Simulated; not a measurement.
# Rb2O6C2H2, a composed functional: a self-consistent calculation at fixed positions

Program: an electronic-structure code (development build), plane waves with its own PAW datasets. The cell is disordered. It was generated, and needn't be a real material.

## Input

Lengths are in Å, energies in eV and positions fractional. Keys for the starting density, mixing and convergence are left out.

```yaml
crystal:
  lattice:
    - [6.04759, 0.396319, -0.083107]
    - [0.021464, 5.222898, -0.499747]
    - [-0.307238, 0.679558, 5.757458]
  atoms:
    - { symbol: Rb, position: [0.111129, 0.83496, 0.85385] }
    - { symbol: Rb, position: [0.351113, 0.32641, 0.411641] }
    - { symbol: O, position: [0.992892, 0.339909, 0.042772] }
    - { symbol: O, position: [0.839252, 0.317112, 0.745011] }
    - { symbol: O, position: [0.61734, 0.824703, 0.950883] }
    - { symbol: O, position: [0.59895, 0.325768, 0.94136] }
    - { symbol: O, position: [0.466367, 0.821676, 0.225714] }
    - { symbol: O, position: [0.819012, 0.23939, 0.28923] }
    - { symbol: C, position: [0.67705, 0.647754, 0.664608] }
    - { symbol: C, position: [0.892637, 0.603828, 0.255794] }
    - { symbol: H, position: [0.764554, 0.08244, 0.0502] }
    - { symbol: H, position: [0.695388, 0.064622, 0.792513] }
kpoints:
  mp_grid: { grid: [3, 4, 3], shift: [0.0, 0.0, 0.0] }
magnetization:
  spin_polarized: false
scf:
  occupations: { method: tetrahedron }
  lower_state_search: "off"
hamiltonian:
  pseudopotentials: { kind: paw }
  xc: { exchange: { slater: 0.65, rpbe: 0.35 }, correlation: lda }
basis:
  ecutwfc: 420
```

## Result

- Free energy: -10318.4153 eV per cell, -859.8679 eV per atom (its zero depends on the PAW datasets)
- Valence electrons: 64
- k-points at the start of the run: 19
- Spin: not polarised

Electrons near each atom are the smooth valence density's integral over a sphere (radii in Å: Rb 1.40, O 0.95, C 1.06, H 0.66). The spheres may overlap, only waves up to 11 Å⁻¹ are summed, and the values aren't ionic charges.

| Atom | Electrons |
|---|---|
| Rb 1 | 7.47 |
| Rb 2 | 7.46 |
| O 3 | 5.32 |
| O 4 | 5.30 |
| O 5 | 5.32 |
| O 6 | 5.30 |
| O 7 | 5.29 |
| O 8 | 5.28 |
| C 9 | 2.98 |
| C 10 | 2.89 |
| H 11 | 0.41 |
| H 12 | 0.44 |

Long-wave Fourier components of the smooth valence density, as the integral over the cell of the density times exp(-iG·r), in electrons:

| h k l | d, Å | Re | Im |
|---|---|---|---|
| 1 0 0 | 6.035 | -1.35 | 12.2 |
| 0 0 1 | 5.794 | 12.5 | -1.38 |
| 0 1 0 | 5.232 | -5.15 | -6.34 |
| 1 0 -1 | 4.312 | 5.69 | 2.30 |
| 1 1 0 | 4.102 | 2.82 | -9.15 |
| 1 0 1 | 4.059 | -1.19 | 9.12 |
| 0 1 1 | 3.934 | 0.14 | 4.33 |
| 0 1 -1 | 3.833 | 6.11 | 2.81 |
| 1 -1 0 | 3.820 | -8.58 | 2.81 |
| 1 1 -1 | 3.381 | 2.95 | -10.8 |
| 1 1 1 | 3.316 | 0.21 | 1.62 |
| 1 -1 -1 | 3.276 | -14.8 | -0.10 |
| 1 -1 1 | 3.108 | 0.48 | 4.33 |
| 2 0 0 | 3.018 | 3.36 | 0.90 |

This state isn't known to be the ground state.
